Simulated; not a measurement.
# Pd4Lu4Pb2, PBEsol: a self-consistent calculation at fixed positions

Program: an electronic-structure code (development build), plane waves with its own PAW datasets. The cell is strained, with displaced atoms. It was generated, and needn't be a real material.

## Input

Lengths are in Å, energies in eV and positions fractional. Keys for the starting density, mixing and convergence are left out.

```yaml
crystal:
  lattice:
    - [7.732747, -0.00408, -0.000886]
    - [-0.00408, 7.726249, 0.003528]
    - [-0.00041, 0.001632, 3.576367]
  atoms:
    - { symbol: Pd, position: [0.363307, 0.860043, 0.025863] }
    - { symbol: Pd, position: [0.12998, 0.370217, 0.996393] }
    - { symbol: Pd, position: [0.632938, 0.126789, 0.014998] }
    - { symbol: Pd, position: [0.877441, 0.640999, 0.0054] }
    - { symbol: Lu, position: [0.174262, 0.668418, 0.459207] }
    - { symbol: Lu, position: [0.313718, 0.160097, 0.442172] }
    - { symbol: Lu, position: [0.813803, 0.325244, 0.480514] }
    - { symbol: Lu, position: [0.669993, 0.822279, 0.519524] }
    - { symbol: Pb, position: [0.001306, 0.99917, 0.972721] }
    - { symbol: Pb, position: [0.499132, 0.499247, 0.987569] }
kpoints:
  mp_grid: { grid: [3, 3, 5], shift: [0.0, 0.0, 0.0] }
magnetization:
  spin_polarized: false
scf:
  occupations: { method: fermi_dirac, width: 0.0115 }
  lower_state_search: "off"
hamiltonian:
  pseudopotentials: { kind: paw }
  xc: pbesol
basis:
  ecutwfc: 420
```

## Result

- Free energy: -109589.7445 eV per cell, -10958.9745 eV per atom (its zero depends on the PAW datasets)
- Energy extrapolated to zero smearing: -109589.7433 eV per cell
- Valence electrons: 200
- k-points at the start of the run: 23
- Spin: not polarised

Electrons near each atom are the smooth valence density's integral over a sphere (radii in Å: Pd 1.40, Lu 1.40, Pb 1.40). The spheres may overlap, only waves up to 11 Å⁻¹ are summed, and the values aren't ionic charges.

| Atom | Electrons |
|---|---|
| Pd 1 | 17.43 |
| Pd 2 | 17.38 |
| Pd 3 | 17.39 |
| Pd 4 | 17.39 |
| Lu 5 | 22.97 |
| Lu 6 | 22.92 |
| Lu 7 | 22.90 |
| Lu 8 | 22.91 |
| Pb 9 | 12.14 |
| Pb 10 | 12.13 |

Long-wave Fourier components of the smooth valence density, as its integral over the cell times exp(-iG·r), in electrons:

| h k l | d, Å | Re | Im |
|---|---|---|---|
| 1 0 0 | 7.733 | 0.78 | -1.28 |
| 0 1 0 | 7.726 | 0.96 | 2.53 |
| 1 -1 0 | 5.468 | -25.0 | -0.06 |
| 1 1 0 | 5.463 | -22.4 | -1.02 |
| 2 0 0 | 3.866 | -34.0 | -4.47 |
| 0 2 0 | 3.863 | -29.5 | -2.93 |
| 0 0 1 | 3.576 | -3.10 | -12.9 |
| 2 -1 0 | 3.459 | -13.8 | -3.24 |
| 1 -2 0 | 3.457 | 18.0 | -2.10 |
| 2 1 0 | 3.456 | 9.92 | 5.63 |
| 1 2 0 | 3.454 | -19.4 | -5.66 |
| 0 1 1 | 3.247 | -4.29 | -0.45 |
| 1 0 -1 | 3.246 | 11.2 | -2.98 |
| 1 0 1 | 3.246 | -8.76 | -0.51 |

This state isn't known to be the ground state.
